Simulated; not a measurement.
# Si4Ba4Pt4, revPBE: a self-consistent calculation at fixed positions

Program: an electronic-structure code (development build), plane waves with its own PAW datasets. The cell is a known structure type with other elements put in, at an estimated volume. It was generated, and needn't be a real material.

## Input

Lengths are in Å, energies in eV and positions fractional. Keys for the starting density, mixing and convergence are left out.

```yaml
crystal:
  lattice:
    - [6.700801, 0.0, 0.0]
    - [0.0, 6.700801, 0.0]
    - [0.0, 0.0, 6.700801]
  atoms:
    - { symbol: Si, position: [0.844, 0.844, 0.844] }
    - { symbol: Si, position: [0.656, 0.156, 0.344] }
    - { symbol: Si, position: [0.344, 0.656, 0.156] }
    - { symbol: Si, position: [0.156, 0.344, 0.656] }
    - { symbol: Ba, position: [0.138, 0.138, 0.138] }
    - { symbol: Ba, position: [0.362, 0.862, 0.638] }
    - { symbol: Ba, position: [0.638, 0.362, 0.862] }
    - { symbol: Ba, position: [0.862, 0.638, 0.362] }
    - { symbol: Pt, position: [0.41, 0.41, 0.41] }
    - { symbol: Pt, position: [0.09, 0.59, 0.91] }
    - { symbol: Pt, position: [0.91, 0.09, 0.59] }
    - { symbol: Pt, position: [0.59, 0.91, 0.09] }
kpoints:
  mp_grid: { grid: [3, 3, 3], shift: [0.0, 0.0, 0.0] }
magnetization:
  spin_polarized: false
scf:
  occupations: { method: fermi_dirac, width: 0.0785 }
  lower_state_search: "off"
hamiltonian:
  pseudopotentials: { kind: paw }
  xc: revpbe
basis:
  ecutwfc: 420
```

## Result

- Free energy: -76520.4664 eV per cell, -6376.7055 eV per atom (its zero depends on the PAW datasets)
- Energy extrapolated to zero smearing: -76520.4345 eV per cell
- Valence electrons: 128
- k-points at the start of the run: 4
- Spin: not polarised

Electrons near each atom are the smooth valence density's integral over a sphere (radii in Å: Si 1.40, Ba 1.40, Pt 1.40). The spheres may overlap, only waves up to 11 Å⁻¹ are summed, and the values aren't ionic charges.

| Atom | Electrons |
|---|---|
| Si 1 | 3.54 |
| Si 2 | 3.54 |
| Si 3 | 3.54 |
| Si 4 | 3.54 |
| Ba 5 | 7.40 |
| Ba 6 | 7.40 |
| Ba 7 | 7.40 |
| Ba 8 | 7.40 |
| Pt 9 | 17.14 |
| Pt 10 | 17.14 |
| Pt 11 | 17.14 |
| Pt 12 | 17.14 |

Long-wave Fourier components of the smooth valence density, as its integral over the cell times exp(-iG·r), in electrons:

| h k l | d, Å | Re | Im |
|---|---|---|---|
| 0 1 1 | 4.738 | 0.00 | 18.8 |
| 0 1 -1 | 4.738 | 0.00 | 18.8 |
| 1 0 1 | 4.738 | 0.00 | 18.8 |
| 1 0 -1 | 4.738 | 0.00 | -18.8 |
| 1 1 0 | 4.738 | 0.00 | 18.8 |
| 1 -1 0 | 4.738 | 0.00 | 18.8 |
| 1 1 1 | 3.869 | -25.0 | 12.7 |
| 1 1 -1 | 3.869 | -25.0 | -12.7 |
| 1 -1 1 | 3.869 | -25.0 | -12.7 |
| 1 -1 -1 | 3.869 | -25.0 | 12.7 |
| 0 0 2 | 3.350 | 15.5 | 0.00 |
| 0 2 0 | 3.350 | 15.5 | 0.00 |
| 2 0 0 | 3.350 | 15.5 | 0.00 |
| 0 1 2 | 2.997 | 0.00 | -39.8 |

This state isn't known to be the ground state.
